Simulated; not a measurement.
# Ni2Cu4O8, PBEsol +U: a self-consistent calculation at fixed positions

Program: an electronic-structure code (development build), plane waves with its own PAW datasets. The cell is a known structure type with other elements put in, at an estimated volume. It was generated, and needn't be a real material.

## Input

Lengths are in Å, energies in eV and positions fractional. Keys for the starting density, mixing and convergence are left out.

```yaml
crystal:
  lattice:
    - [0.0, 4.147042, 4.147042]
    - [4.147042, 0.0, 4.147042]
    - [4.147042, 4.147042, 0.0]
  atoms:
    - { symbol: Ni, position: [0.0, 0.0, 0.0], spin: 2.0 }
    - { symbol: Ni, position: [0.25, 0.25, 0.25], spin: 2.0 }
    - { symbol: Cu, position: [0.625, 0.625, 0.625], spin: 1.0 }
    - { symbol: Cu, position: [0.125, 0.625, 0.625], spin: 1.0 }
    - { symbol: Cu, position: [0.625, 0.625, 0.125], spin: 1.0 }
    - { symbol: Cu, position: [0.625, 0.125, 0.625], spin: 1.0 }
    - { symbol: O, position: [0.389, 0.389, 0.389] }
    - { symbol: O, position: [0.417, 0.861, 0.861] }
    - { symbol: O, position: [0.389, 0.389, 0.833] }
    - { symbol: O, position: [0.861, 0.417, 0.861] }
    - { symbol: O, position: [0.833, 0.389, 0.389] }
    - { symbol: O, position: [0.861, 0.861, 0.861] }
    - { symbol: O, position: [0.389, 0.833, 0.389] }
    - { symbol: O, position: [0.861, 0.861, 0.417] }
kpoints:
  mp_grid: { grid: [4, 4, 4], shift: [0.0, 0.0, 0.0] }
magnetization:
  spin_polarized: true
scf:
  occupations: { method: fermi_dirac }
hamiltonian:
  pseudopotentials: { kind: paw }
  xc: pbesol
  hubbard:
    projectors: all-electron-ortho-atomic
    sites:
      - { species: Cu, l: d, u_eff: 5.83 }
      - { species: Ni, l: d, u_eff: 2.04 }
      - { species: O, l: p, u_eff: 6.99 }
basis:
  ecutwfc: 420
```

## Result

- Free energy: -42409.2853 eV per cell, -3029.2347 eV per atom (its zero depends on the PAW datasets)
- Energy extrapolated to zero smearing: -42409.2576 eV per cell
- Valence electrons: 160
- k-points at the start of the run: 36 (the crystal's symmetry wasn't imposed)
- Spin: collinear
- Total spin moment of the cell: about 12.0 μB

Electrons near each atom are the smooth valence density's integral over a sphere (radii in Å: Ni 1.38, Cu 1.40, O 0.95). The spheres may overlap, only waves up to 11 Å⁻¹ are summed, and the values aren't ionic charges. The spin moments are the program's own, from other spheres that don't overlap.

| Atom | Electrons | Spin moment, μB |
|---|---|---|
| Ni 1 | 17.34 | 1.80 |
| Ni 2 | 17.34 | 1.80 |
| Cu 3 | 19.38 | 1.00 |
| Cu 4 | 19.38 | 1.00 |
| Cu 5 | 19.38 | 1.00 |
| Cu 6 | 19.38 | 1.00 |
| O 7 | 5.71 | 0.50 |
| O 8 | 5.71 | 0.50 |
| O 9 | 5.71 | 0.50 |
| O 10 | 5.71 | 0.50 |
| O 11 | 5.71 | 0.50 |
| O 12 | 5.71 | 0.50 |
| O 13 | 5.70 | 0.51 |
| O 14 | 5.70 | 0.51 |

Long-wave Fourier components of the smooth valence density, as its integral over the cell times exp(-iG·r), in electrons:

| h k l | d, Å | Re | Im |
|---|---|---|---|
| 0 0 1 | 4.789 | -12.0 | 12.0 |
| 0 1 0 | 4.789 | -12.0 | 12.0 |
| 1 0 0 | 4.789 | -12.0 | 12.0 |
| 1 1 1 | 4.789 | -12.0 | -12.0 |
| 0 1 1 | 4.147 | 0.00 | 0.04 |
| 0 1 -1 | 2.932 | 27.4 | 0.07 |
| 1 0 -1 | 2.932 | 27.4 | 0.04 |
| 1 1 2 | 2.932 | 27.4 | -0.04 |
| 1 2 1 | 2.932 | 27.4 | 0.04 |
| 1 -1 0 | 2.932 | 27.4 | -0.04 |
| 2 1 1 | 2.932 | 27.5 | 0.00 |
| 1 1 -1 | 2.501 | 29.7 | -29.6 |
| 1 2 0 | 2.501 | 29.6 | 29.7 |
| 2 1 0 | 2.501 | 29.7 | 29.7 |

This state isn't known to be the ground state.
